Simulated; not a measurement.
# PrCd, a composed functional: a self-consistent calculation at fixed positions

Program: an electronic-structure code (development build), plane waves with its own PAW datasets. The cell is a known structure type with other elements put in, at an estimated volume. It was generated, and needn't be a real material.

## Input

Lengths are in Å, energies in eV and positions fractional. Keys for the starting density, mixing and convergence are left out.

```yaml
crystal:
  lattice:
    - [3.702145, 0.0, 0.0]
    - [0.0, 3.702145, 0.0]
    - [0.0, 0.0, 3.702145]
  atoms:
    - { symbol: Pr, position: [0.0, 0.0, 0.0] }
    - { symbol: Cd, position: [0.5, 0.5, 0.5] }
kpoints:
  mp_grid: { grid: [5, 5, 5], shift: [0.0, 0.0, 0.0] }
magnetization:
  spin_polarized: false
scf:
  occupations: { method: fermi_dirac }
  lower_state_search: standard
hamiltonian:
  pseudopotentials: { kind: paw }
  xc: { exchange: r2scan, correlation: pbesol }
basis:
  ecutwfc: 500
```

## Result

- Free energy: -15234.8795 eV per cell, -7617.4397 eV per atom (its zero depends on the PAW datasets)
- Energy extrapolated to zero smearing: -15234.7255 eV per cell
- Valence electrons: 33
- k-points at the start of the run: 63 (the crystal's symmetry wasn't imposed)
- Spin: not polarised

Electrons near each atom are the smooth valence density's integral over a sphere (radii in Å: Pr 1.40, Cd 1.40). The spheres may overlap, only waves up to 11 Å⁻¹ are summed, and the values aren't ionic charges.

| Atom | Electrons |
|---|---|
| Pr 1 | 10.47 |
| Cd 2 | 18.92 |

Long-wave Fourier components of the smooth valence density, as its integral over the cell times exp(-iG·r), in electrons:

| h k l | d, Å | Re | Im |
|---|---|---|---|
| 0 0 1 | 3.702 | -8.08 | 0.00 |
| 0 1 0 | 3.702 | -8.08 | 0.00 |
| 1 0 0 | 3.702 | -8.08 | 0.00 |
| 0 1 1 | 2.618 | 16.6 | 0.00 |
| 0 1 -1 | 2.618 | 16.6 | 0.00 |
| 1 0 1 | 2.618 | 16.6 | 0.00 |
| 1 0 -1 | 2.618 | 16.6 | 0.00 |
| 1 1 0 | 2.618 | 16.6 | 0.00 |
| 1 -1 0 | 2.618 | 16.6 | 0.00 |
| 1 1 1 | 2.137 | -6.89 | 0.00 |
| 1 1 -1 | 2.137 | -6.89 | 0.00 |
| 1 -1 1 | 2.137 | -6.89 | 0.00 |
| 1 -1 -1 | 2.137 | -6.89 | 0.00 |
| 0 0 2 | 1.851 | 10.2 | 0.00 |

This state isn't known to be the ground state.
